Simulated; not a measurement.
# LiRhTe6, ωPBEh: a self-consistent calculation at fixed positions

Program: an electronic-structure code (development build), plane waves with its own PAW datasets. The cell is a known structure type with other elements put in, at an estimated volume. It was generated, and needn't be a real material.

## Input

Lengths are in Å, energies in eV and positions fractional. Keys for the starting density, mixing and convergence are left out.

```yaml
crystal:
  lattice:
    - [3.405788, 5.898994, 0.0]
    - [-3.405788, 5.898994, 0.0]
    - [0.0, -3.932663, 6.13237]
  atoms:
    - { symbol: Li, position: [0.5, 0.5, 0.5] }
    - { symbol: Rh, position: [0.0, 0.0, 0.0] }
    - { symbol: Te, position: [0.2352, 0.8902, 0.7615] }
    - { symbol: Te, position: [0.6361, 0.2352, 0.7615] }
    - { symbol: Te, position: [0.8902, 0.6361, 0.7615] }
    - { symbol: Te, position: [0.7648, 0.1098, 0.2385] }
    - { symbol: Te, position: [0.3639, 0.7648, 0.2385] }
    - { symbol: Te, position: [0.1098, 0.3639, 0.2385] }
kpoints:
  mp_grid: { grid: [2, 2, 2], shift: [0, 0, 0] }
magnetization:
  spin_polarized: false
scf:
  occupations: { method: fermi_dirac }
hamiltonian:
  pseudopotentials: { kind: paw }
  xc: wpbeh
basis:
  ecutwfc: 420
```

## Result

The hybrid ran on the mesh above. Its free energy and density were then corrected to a 3×3×3 mesh, by adding the change that a PBE run showed between the two meshes.

- Free energy: -48490.9666 eV per cell, -6061.3708 eV per atom (its zero depends on the PAW datasets)
- Valence electrons: 116
- k-points at the start of the run: 4
- Spin: not polarised

Electrons near each atom are the smooth valence density's integral over a sphere (radii in Å: Li 1.40, Rh 1.40, Te 1.40). The spheres may overlap, only waves up to 11 Å⁻¹ are summed, and the values aren't ionic charges.

| Atom | Electrons |
|---|---|
| Li 1 | 2.84 |
| Rh 2 | 16.85 |
| Te 3 | 13.96 |
| Te 4 | 13.96 |
| Te 5 | 13.96 |
| Te 6 | 13.96 |
| Te 7 | 13.96 |
| Te 8 | 13.96 |

Long-wave Fourier components of the smooth valence density, as its integral over the cell times exp(-iG·r), in electrons:

| h k l | d, Å | Re | Im |
|---|---|---|---|
| 0 0 1 | 6.132 | 18.5 | 0.00 |
| 0 1 0 | 5.617 | 17.8 | 0.00 |
| 1 0 0 | 5.617 | 17.8 | 0.00 |
| 1 1 -1 | 5.617 | 17.8 | 0.00 |
| 1 1 0 | 4.966 | 26.9 | 0.00 |
| 0 1 -1 | 4.966 | 26.9 | 0.00 |
| 1 0 -1 | 4.966 | 26.9 | 0.00 |
| 0 1 1 | 3.627 | 6.17 | 0.00 |
| 1 0 1 | 3.627 | 6.17 | 0.00 |
| 1 1 -2 | 3.627 | 6.17 | 0.00 |
| 1 2 -1 | 3.406 | -15.1 | 0.00 |
| 1 -1 0 | 3.406 | -15.1 | 0.00 |
| 2 1 -1 | 3.406 | -15.1 | 0.00 |
| 0 1 -2 | 3.122 | 6.34 | 0.00 |

This state isn't known to be the ground state.
